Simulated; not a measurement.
# Ir2O4, PBE: a self-consistent calculation at fixed positions

Program: an electronic-structure code (development build), plane waves with its own PAW datasets. The cell is strained, with displaced atoms. It was generated, and needn't be a real material.

## Input

Lengths are in Å, energies in eV and positions fractional. Keys for the starting density, mixing and convergence are left out.

```yaml
crystal:
  lattice:
    - [4.505131, -0.050033, 0.039668]
    - [-0.050033, 4.436569, 0.012383]
    - [0.027812, 0.008682, 3.129203]
  atoms:
    - { symbol: Ir, position: [0.014866, 0.991189, 0.018093] }
    - { symbol: Ir, position: [0.520704, 0.491022, 0.5176] }
    - { symbol: O, position: [0.318823, 0.308201, 0.986976] }
    - { symbol: O, position: [0.19768, 0.804427, 0.503287] }
    - { symbol: O, position: [0.690702, 0.682974, 0.008724] }
    - { symbol: O, position: [0.805428, 0.20716, 0.47212] }
kpoints:
  mp_grid: { grid: [4, 4, 6], shift: [0.5, 0.5, 0.0] }
magnetization:
  spin_polarized: false
scf:
  occupations: { method: fermi_dirac }
  lower_state_search: "off"
hamiltonian:
  pseudopotentials: { kind: paw }
  xc: pbe
basis:
  ecutwfc: 420
```

## Result

- Free energy: -26134.3592 eV per cell, -4355.7265 eV per atom (its zero depends on the PAW datasets)
- Energy extrapolated to zero smearing: -26134.3072 eV per cell
- Valence electrons: 58
- k-points at the start of the run: 48
- Spin: not polarised

Electrons near each atom are the smooth valence density's integral over a sphere (radii in Å: Ir 1.40, O 0.95). The spheres may overlap, only waves up to 11 Å⁻¹ are summed, and the values aren't ionic charges.

| Atom | Electrons |
|---|---|
| Ir 1 | 16.60 |
| Ir 2 | 17.00 |
| O 3 | 5.83 |
| O 4 | 5.78 |
| O 5 | 5.84 |
| O 6 | 5.83 |

Long-wave Fourier components of the smooth valence density, as its integral over the cell times exp(-iG·r), in electrons:

| h k l | d, Å | Re | Im |
|---|---|---|---|
| 1 0 0 | 4.504 | -0.55 | 0.55 |
| 0 1 0 | 4.436 | -0.84 | -0.23 |
| 1 -1 0 | 3.196 | 22.1 | -4.17 |
| 0 0 1 | 3.129 | 0.05 | -0.60 |
| 1 1 0 | 3.125 | 22.9 | -1.53 |
| 1 0 1 | 2.591 | 11.9 | -3.80 |
| 0 1 1 | 2.564 | 11.0 | -1.14 |
| 0 1 -1 | 2.550 | 11.2 | 2.87 |
| 1 0 -1 | 2.548 | 9.65 | 0.43 |
| 2 0 0 | 2.252 | 3.43 | -2.70 |
| 1 -1 1 | 2.245 | 12.8 | 0.58 |
| 1 1 1 | 2.230 | -11.8 | -0.07 |
| 1 -1 -1 | 2.227 | 11.8 | -0.44 |
| 0 2 0 | 2.218 | 3.22 | 1.67 |

This state isn't known to be the ground state.
